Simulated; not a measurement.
# Sc12Sn4B4Hg2P2O8Li2, r2SCAN: a self-consistent calculation at fixed positions

Program: an electronic-structure code (development build), plane waves with its own PAW datasets. The cell is a stack of two films. It was generated, and needn't be a real material.

## Input

Lengths are in Å, energies in eV and positions fractional. Keys for the starting density, mixing and convergence are left out.

```yaml
crystal:
  lattice:
    - [4.559775, -0.006546, -0.00546]
    - [0.006546, -4.539509, -0.006229]
    - [-0.031757, 0.036228, 26.428068]
  atoms:
    - { symbol: Sc, position: [0.949443, 0.202754, 0.04353] }
    - { symbol: Sc, position: [0.94211, 0.210741, 0.213834] }
    - { symbol: Sc, position: [0.952698, 0.205243, 0.385067] }
    - { symbol: Sc, position: [0.938396, 0.20142, 0.555328] }
    - { symbol: Sc, position: [0.452731, 0.19355, 0.130025] }
    - { symbol: Sc, position: [0.452037, 0.197857, 0.297601] }
    - { symbol: Sc, position: [0.453156, 0.20183, 0.467703] }
    - { symbol: Sc, position: [0.453687, 0.199529, 0.640227] }
    - { symbol: Sc, position: [0.442976, 0.699435, 0.043496] }
    - { symbol: Sc, position: [0.463871, 0.693464, 0.21398] }
    - { symbol: Sc, position: [0.456535, 0.705605, 0.384362] }
    - { symbol: Sc, position: [0.443037, 0.706074, 0.554058] }
    - { symbol: Sn, position: [0.958327, 0.705809, 0.128801] }
    - { symbol: Sn, position: [0.939485, 0.699643, 0.298641] }
    - { symbol: Sn, position: [0.942313, 0.698287, 0.468125] }
    - { symbol: Sn, position: [0.954652, 0.710295, 0.63962] }
    - { symbol: B, position: [0.452855, 0.196292, 0.042892] }
    - { symbol: B, position: [0.451346, 0.206168, 0.213259] }
    - { symbol: B, position: [0.448559, 0.204193, 0.384563] }
    - { symbol: B, position: [0.44313, 0.21124, 0.552253] }
    - { symbol: Hg, position: [0.027389, 0.391858, 0.737743] }
    - { symbol: Hg, position: [0.529369, 0.900257, 0.94328] }
    - { symbol: P, position: [0.526683, 0.904966, 0.77025] }
    - { symbol: P, position: [0.032063, 0.400705, 0.915418] }
    - { symbol: O, position: [0.339204, 0.07632, 0.731491] }
    - { symbol: O, position: [0.833945, 0.212321, 0.954256] }
    - { symbol: O, position: [0.709404, 0.711215, 0.732843] }
    - { symbol: O, position: [0.209264, 0.575877, 0.952017] }
    - { symbol: O, position: [0.72449, 0.094619, 0.803846] }
    - { symbol: O, position: [0.831615, 0.577385, 0.881743] }
    - { symbol: O, position: [0.33143, 0.695334, 0.803793] }
    - { symbol: O, position: [0.217784, 0.189645, 0.881793] }
    - { symbol: Li, position: [0.521891, 0.382931, 0.843247] }
    - { symbol: Li, position: [0.016927, 0.895713, 0.8422] }
kpoints:
  mp_grid: { grid: [4, 4, 1], shift: [0.5, 0.5, 0.5] }
magnetization:
  spin_polarized: false
scf:
  occupations: { method: gaussian, width: 0.0699 }
  lower_state_search: "off"
hamiltonian:
  pseudopotentials: { kind: paw }
  xc: r2scan
basis:
  ecutwfc: 500
```

## Result

- Free energy: -84617.3274 eV per cell, -2488.7449 eV per atom (its zero depends on the PAW datasets)
- Energy extrapolated to zero smearing: -84617.3173 eV per cell
- Valence electrons: 304
- k-points at the start of the run: 8
- Spin: not polarised

Electrons near each atom are the smooth valence density's integral over a sphere (radii in Å: Sc 1.40, Sn 1.40, B 1.15, Hg 1.40, P 1.39, O 0.95, Li 1.40). The spheres may overlap, only waves up to 11 Å⁻¹ are summed, and the values aren't ionic charges.

| Atom | Electrons |
|---|---|
| Sc 1 | 9.63 |
| Sc 2 | 9.69 |
| Sc 3 | 9.68 |
| Sc 4 | 9.66 |
| Sc 5 | 9.71 |
| Sc 6 | 9.69 |
| Sc 7 | 9.75 |
| Sc 8 | 9.42 |
| Sc 9 | 9.68 |
| Sc 10 | 9.70 |
| Sc 11 | 9.69 |
| Sc 12 | 9.67 |
| Sn 13 | 12.38 |
| Sn 14 | 12.40 |
| Sn 15 | 12.40 |
| Sn 16 | 12.32 |
| B 17 | 2.92 |
| B 18 | 3.15 |
| B 19 | 3.11 |
| B 20 | 3.08 |
| Hg 21 | 18.69 |
| Hg 22 | 18.71 |
| P 23 | 9.49 |
| P 24 | 9.79 |
| O 25 | 5.95 |
| O 26 | 5.89 |
| O 27 | 5.92 |
| O 28 | 5.98 |
| O 29 | 5.94 |
| O 30 | 5.96 |
| O 31 | 5.88 |
| O 32 | 5.92 |
| Li 33 | 3.75 |
| Li 34 | 3.72 |

Long-wave Fourier components of the smooth valence density, as its integral over the cell times exp(-iG·r), in electrons:

| h k l | d, Å | Re | Im |
|---|---|---|---|
| 0 0 1 | 26.428 | 5.17 | 7.32 |
| 0 0 2 | 13.214 | -1.86 | 4.40 |
| 0 0 3 | 8.809 | 4.40 | -0.38 |
| 0 0 4 | 6.607 | 10.6 | 14.3 |
| 0 0 5 | 5.286 | -6.60 | 24.1 |
| 1 0 0 | 4.560 | -0.15 | 2.48 |
| 0 1 0 | 4.540 | 0.58 | -0.72 |
| 1 0 -1 | 4.495 | -11.6 | -7.00 |
| 1 0 1 | 4.492 | -7.13 | 6.67 |
| 0 1 -1 | 4.476 | 4.55 | 5.14 |
| 0 1 1 | 4.472 | 9.44 | -0.78 |
| 0 0 6 | 4.405 | -27.8 | 8.91 |
| 1 0 -2 | 4.314 | -12.5 | 8.44 |
| 1 0 2 | 4.307 | -16.2 | -6.92 |

This state isn't known to be the ground state.
